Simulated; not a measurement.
# MgEuInAu, PBE: a self-consistent calculation at fixed positions

Program: an electronic-structure code (development build), plane waves with its own PAW datasets. The cell is a known structure type with other elements put in, then strained and with its atoms displaced. It was generated, and needn't be a real material.

## Input

Lengths are in Å, energies in eV and positions fractional. Keys for the starting density, mixing and convergence are left out.

```yaml
crystal:
  lattice:
    - [-0.022935, 3.556135, 3.473049]
    - [3.428889, 0.005384, 3.44473]
    - [3.445551, 3.544478, -0.011278]
  atoms:
    - { symbol: Mg, position: [0.491765, 0.528954, 0.455493] }
    - { symbol: Eu, position: [0.791742, 0.759874, 0.736534] }
    - { symbol: In, position: [0.037069, 0.978365, 0.991052] }
    - { symbol: Au, position: [0.179608, 0.232283, 0.32911] }
kpoints:
  mp_grid: { grid: [5, 5, 5], shift: [0.0, 0.0, 0.5] }
magnetization:
  spin_polarized: false
scf:
  occupations: { method: fermi_dirac }
  lower_state_search: "off"
hamiltonian:
  pseudopotentials: { kind: paw }
  xc: pbe
basis:
  ecutwfc: 420
```

## Result

- Free energy: -29431.9306 eV per cell, -7357.9826 eV per atom (its zero depends on the PAW datasets)
- Energy extrapolated to zero smearing: -29431.5104 eV per cell
- Valence electrons: 59
- k-points at the start of the run: 63
- Spin: not polarised

Electrons near each atom are the smooth valence density's integral over a sphere (radii in Å: Mg 1.40, Eu 1.40, In 1.40, Au 1.40). The spheres may overlap, only waves up to 11 Å⁻¹ are summed, and the values aren't ionic charges.

| Atom | Electrons |
|---|---|
| Mg 1 | 9.07 |
| Eu 2 | 14.96 |
| In 3 | 11.65 |
| Au 4 | 17.88 |

Long-wave Fourier components of the smooth valence density, as its integral over the cell times exp(-iG·r), in electrons:

| h k l | d, Å | Re | Im |
|---|---|---|---|
| 1 0 0 | 4.050 | 10.5 | -4.02 |
| 0 0 1 | 4.032 | -6.20 | -2.43 |
| 1 1 1 | 4.014 | -2.20 | 1.19 |
| 0 1 0 | 4.006 | 3.78 | 0.36 |
| 1 0 1 | 3.548 | -8.48 | 3.67 |
| 1 1 0 | 3.464 | -5.46 | -5.22 |
| 0 1 1 | 3.449 | -7.09 | 7.02 |
| 2 1 1 | 2.485 | 27.6 | 0.40 |
| 1 -1 0 | 2.475 | 28.8 | 0.78 |
| 0 1 -1 | 2.473 | 27.6 | 1.93 |
| 1 1 2 | 2.471 | 28.4 | -2.50 |
| 1 0 -1 | 2.458 | 25.0 | 1.77 |
| 1 2 1 | 2.430 | 29.0 | -0.36 |
| 2 0 1 | 2.135 | -6.52 | -3.05 |

This state isn't known to be the ground state.
